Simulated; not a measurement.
# Na2Ir2F8, PBE: a self-consistent calculation at fixed positions

Program: an electronic-structure code (development build), plane waves with its own PAW datasets. The cell is a known structure type with other elements put in, then strained and with its atoms displaced. It was generated, and needn't be a real material.

## Input

Lengths are in Å, energies in eV and positions fractional. Keys for the starting density, mixing and convergence are left out.

```yaml
crystal:
  lattice:
    - [5.69609, 0.010245, 0.006295]
    - [0.008709, 4.862271, 0.001732]
    - [-1.814314, -0.001341, 5.405662]
  atoms:
    - { symbol: Na, position: [0.482058, 0.54901, 0.980065] }
    - { symbol: Na, position: [0.50111, 0.998847, 0.501125] }
    - { symbol: Ir, position: [0.005315, 0.496647, 0.49277] }
    - { symbol: Ir, position: [0.014151, 0.019291, 0.004643] }
    - { symbol: F, position: [0.885917, 0.759341, 0.665852] }
    - { symbol: F, position: [0.145023, 0.247361, 0.859665] }
    - { symbol: F, position: [0.124926, 0.219148, 0.350191] }
    - { symbol: F, position: [0.863788, 0.703057, 0.151108] }
    - { symbol: F, position: [0.292389, 0.663518, 0.616819] }
    - { symbol: F, position: [0.691022, 0.162283, 0.861602] }
    - { symbol: F, position: [0.69089, 0.346228, 0.359726] }
    - { symbol: F, position: [0.298661, 0.854415, 0.128383] }
kpoints:
  mp_grid: { grid: [4, 4, 4], shift: [0.5, 0.0, 0.0] }
magnetization:
  spin_polarized: false
scf:
  occupations: { method: fermi_dirac }
  lower_state_search: "off"
hamiltonian:
  pseudopotentials: { kind: paw }
  xc: pbe
basis:
  ecutwfc: 420
```

## Result

- Free energy: -33304.6139 eV per cell, -2775.3845 eV per atom (its zero depends on the PAW datasets)
- Energy extrapolated to zero smearing: -33304.5737 eV per cell
- Valence electrons: 108
- k-points at the start of the run: 32
- Spin: not polarised

Electrons near each atom are the smooth valence density's integral over a sphere (radii in Å: Na 1.40, Ir 1.40, F 0.96). The spheres may overlap, only waves up to 11 Å⁻¹ are summed, and the values aren't ionic charges.

| Atom | Electrons |
|---|---|
| Na 1 | 8.55 |
| Na 2 | 8.50 |
| Ir 3 | 17.24 |
| Ir 4 | 17.40 |
| F 5 | 6.79 |
| F 6 | 6.94 |
| F 7 | 6.84 |
| F 8 | 6.72 |
| F 9 | 6.91 |
| F 10 | 6.80 |
| F 11 | 6.81 |
| F 12 | 6.93 |

Long-wave Fourier components of the smooth valence density, as its integral over the cell times exp(-iG·r), in electrons:

| h k l | d, Å | Re | Im |
|---|---|---|---|
| 0 0 1 | 5.408 | 0.48 | -0.31 |
| 1 0 0 | 5.402 | 21.4 | -3.30 |
| 0 1 0 | 4.862 | 0.40 | 0.14 |
| 1 0 -1 | 4.625 | -0.56 | 0.53 |
| 1 1 0 | 3.620 | 1.35 | -4.99 |
| 0 1 1 | 3.617 | 15.2 | 0.81 |
| 0 1 -1 | 3.614 | 16.9 | -0.29 |
| 1 -1 0 | 3.607 | -2.74 | -0.02 |
| 1 1 -1 | 3.355 | 41.6 | -5.75 |
| 1 -1 -1 | 3.347 | 41.7 | 0.27 |
| 1 0 1 | 3.330 | 0.14 | -2.24 |
| 1 0 -2 | 2.799 | 6.67 | -2.86 |
| 2 0 -1 | 2.797 | -1.09 | 0.41 |
| 1 1 1 | 2.751 | 14.9 | -3.26 |

This state isn't known to be the ground state.
